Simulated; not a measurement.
# Mn4Cr8S16, r2SCAN: a self-consistent calculation at fixed positions

Program: an electronic-structure code (development build), plane waves with its own PAW datasets. The cell is a slab in vacuum. It was generated, and needn't be a real material.

## Input

Lengths are in Å, energies in eV and positions fractional. Keys for the starting density, mixing and convergence are left out.

```yaml
crystal:
  lattice:
    - [7.26664, 0.0, 0.0]
    - [3.707345, 6.120653, 0.0]
    - [0.0, 0.0, 18.622148]
  atoms:
    - { symbol: Mn, position: [0.151881, 0.161759, 0.151912] }
    - { symbol: Mn, position: [0.461685, 0.521312, 0.460391] }
    - { symbol: Mn, position: [0.465139, 0.513196, 0.229201] }
    - { symbol: Mn, position: [0.773172, 0.86624, 0.534534] }
    - { symbol: Cr, position: [0.65526, 0.662103, 0.034215] }
    - { symbol: Cr, position: [0.950546, 0.025824, 0.342533] }
    - { symbol: Cr, position: [0.810877, 0.841337, 0.18353] }
    - { symbol: Cr, position: [0.113073, 0.200525, 0.497717] }
    - { symbol: Cr, position: [0.662776, 0.16406, 0.037016] }
    - { symbol: Cr, position: [0.964772, 0.51513, 0.341526] }
    - { symbol: Cr, position: [0.158341, 0.655858, 0.029505] }
    - { symbol: Cr, position: [0.472153, 0.015424, 0.342809] }
    - { symbol: S, position: [0.662469, 0.688789, 0.268556] }
    - { symbol: S, position: [0.958278, 0.043277, 0.5763] }
    - { symbol: S, position: [0.136714, 0.185365, 0.27614] }
    - { symbol: S, position: [0.432063, 0.550357, 0.586184] }
    - { symbol: S, position: [0.640089, 0.157058, 0.273544] }
    - { symbol: S, position: [0.938275, 0.509861, 0.579] }
    - { symbol: S, position: [0.513678, 0.988049, 0.10778] }
    - { symbol: S, position: [0.812927, 0.343063, 0.420027] }
    - { symbol: S, position: [0.473855, 0.49412, 0.099855] }
    - { symbol: S, position: [0.782862, 0.871945, 0.410927] }
    - { symbol: S, position: [0.96361, 0.986021, 0.107928] }
    - { symbol: S, position: [0.2712, 0.341317, 0.418939] }
    - { symbol: S, position: [0.112474, 0.685951, 0.269874] }
    - { symbol: S, position: [0.400408, 0.047214, 0.579852] }
    - { symbol: S, position: [0.959821, 0.54106, 0.109306] }
    - { symbol: S, position: [0.263393, 0.894832, 0.416011] }
kpoints:
  mp_grid: { grid: [3, 3, 1], shift: [0.0, 0.0, 0.0] }
magnetization:
  spin_polarized: false
scf:
  occupations: { method: gaussian, width: 0.0773 }
  lower_state_search: "off"
hamiltonian:
  pseudopotentials: { kind: paw }
  xc: r2scan
basis:
  ecutwfc: 500
```

## Result

- Free energy: -57159.0765 eV per cell, -2041.3956 eV per atom (its zero depends on the PAW datasets)
- Energy extrapolated to zero smearing: -57159.0127 eV per cell
- Valence electrons: 268
- k-points at the start of the run: 5
- Spin: not polarised

Electrons near each atom are the smooth valence density's integral over a sphere (radii in Å: Mn 1.40, Cr 1.40, S 1.32). The spheres may overlap, only waves up to 11 Å⁻¹ are summed, and the values aren't ionic charges.

| Atom | Electrons |
|---|---|
| Mn 1 | 14.29 |
| Mn 2 | 14.26 |
| Mn 3 | 14.33 |
| Mn 4 | 14.28 |
| Cr 5 | 12.97 |
| Cr 6 | 13.39 |
| Cr 7 | 13.48 |
| Cr 8 | 13.42 |
| Cr 9 | 13.13 |
| Cr 10 | 13.41 |
| Cr 11 | 12.95 |
| Cr 12 | 13.42 |
| S 13 | 5.43 |
| S 14 | 5.09 |
| S 15 | 5.45 |
| S 16 | 4.95 |
| S 17 | 5.48 |
| S 18 | 5.13 |
| S 19 | 5.42 |
| S 20 | 5.44 |
| S 21 | 5.41 |
| S 22 | 5.46 |
| S 23 | 5.44 |
| S 24 | 5.41 |
| S 25 | 5.42 |
| S 26 | 5.10 |
| S 27 | 5.42 |
| S 28 | 5.39 |

Long-wave Fourier components of the smooth valence density, as the integral over the cell of the density times exp(-iG·r), in electrons:

| h k l | d, Å | Re | Im |
|---|---|---|---|
| 0 0 1 | 18.622 | -34.6 | -122 |
| 0 0 2 | 9.311 | 38.1 | -21.0 |
| 1 1 0 | 6.282 | -9.29 | 10.4 |
| 1 0 0 | 6.215 | 6.46 | 15.3 |
| 0 0 3 | 6.207 | 2.57 | -17.5 |
| 0 1 0 | 6.121 | 7.96 | 8.05 |
| 1 1 1 | 5.952 | 13.0 | 18.9 |
| 1 1 -1 | 5.952 | 4.71 | 8.23 |
| 1 0 1 | 5.896 | -5.23 | 3.03 |
| 1 0 -1 | 5.896 | -14.2 | 11.5 |
| 0 1 1 | 5.815 | -8.99 | 8.28 |
| 0 1 -1 | 5.815 | -10.8 | 18.2 |
| 1 1 2 | 5.207 | 10.7 | 4.01 |
| 1 1 -2 | 5.207 | -1.01 | 1.25 |

This state isn't known to be the ground state. Spin polarisation was switched off, and a magnetic state may lie much lower.
